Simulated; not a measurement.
# Ni2Sb2, r2SCAN: a self-consistent calculation at fixed positions

Program: an electronic-structure code (development build), plane waves with its own PAW datasets. The cell is a known structure type with other elements put in, at an estimated volume. It was generated, and needn't be a real material.

## Input

Lengths are in Å, energies in eV and positions fractional. Keys for the starting density, mixing and convergence are left out.

```yaml
crystal:
  lattice:
    - [2.74369557, 2.74369557, 0.0]
    - [-2.74369557, 2.74369557, 0.0]
    - [0.0, 0.0, 5.48739114]
  atoms:
    - { symbol: Ni, position: [0.0, 0.0, 0.0], spin: 3.0 }
    - { symbol: Ni, position: [0.5, 0.5, 0.5], spin: 3.0 }
    - { symbol: Sb, position: [0.0, 0.0, 0.5] }
    - { symbol: Sb, position: [0.5, 0.5, 0.0] }
kpoints:
  mp_grid: { grid: [5, 5, 4], shift: [0.0, 0.0, 0.0] }
magnetization:
  spin_polarized: true
scf:
  occupations: { method: gaussian, width: 0.0247 }
hamiltonian:
  pseudopotentials: { kind: paw }
  xc: r2scan
basis:
  ecutwfc: 500
```

## Result

- Free energy: -24688.1733 eV per cell, -6172.0433 eV per atom (its zero depends on the PAW datasets)
- Energy extrapolated to zero smearing: -24688.1730 eV per cell
- Valence electrons: 66
- k-points at the start of the run: 18
- Spin: collinear
- Total spin moment of the cell: about 0.5 μB

Electrons near each atom are the smooth valence density's integral over a sphere (radii in Å: Ni 1.38, Sb 1.40). The spheres may overlap, only waves up to 11 Å⁻¹ are summed, and the values aren't ionic charges. The spin moments are the program's own, from other spheres that don't overlap.

| Atom | Electrons | Spin moment, μB |
|---|---|---|
| Ni 1 | 17.46 | 0.27 |
| Ni 2 | 17.46 | 0.27 |
| Sb 3 | 13.03 | -0.01 |
| Sb 4 | 13.03 | -0.01 |

Long-wave Fourier components of the smooth valence density, as its integral over the cell times exp(-iG·r), in electrons:

| h k l | d, Å | Re | Im |
|---|---|---|---|
| 0 1 1 | 3.168 | 9.47 | 0.00 |
| 0 1 -1 | 3.168 | 9.47 | 0.00 |
| 1 0 1 | 3.168 | 9.47 | 0.00 |
| 1 0 -1 | 3.168 | 9.47 | 0.00 |
| 0 0 2 | 2.744 | 42.3 | 0.00 |
| 1 1 0 | 2.744 | 42.3 | 0.00 |
| 1 -1 0 | 2.744 | 42.3 | 0.00 |
| 0 2 0 | 1.940 | 31.8 | 0.00 |
| 1 1 2 | 1.940 | 31.8 | 0.00 |
| 1 1 -2 | 1.940 | 31.8 | 0.00 |
| 1 -1 2 | 1.940 | 31.8 | 0.00 |
| 1 -1 -2 | 1.940 | 31.8 | 0.00 |
| 2 0 0 | 1.940 | 31.8 | 0.00 |
| 0 1 3 | 1.655 | 8.49 | 0.00 |

This state isn't known to be the ground state.
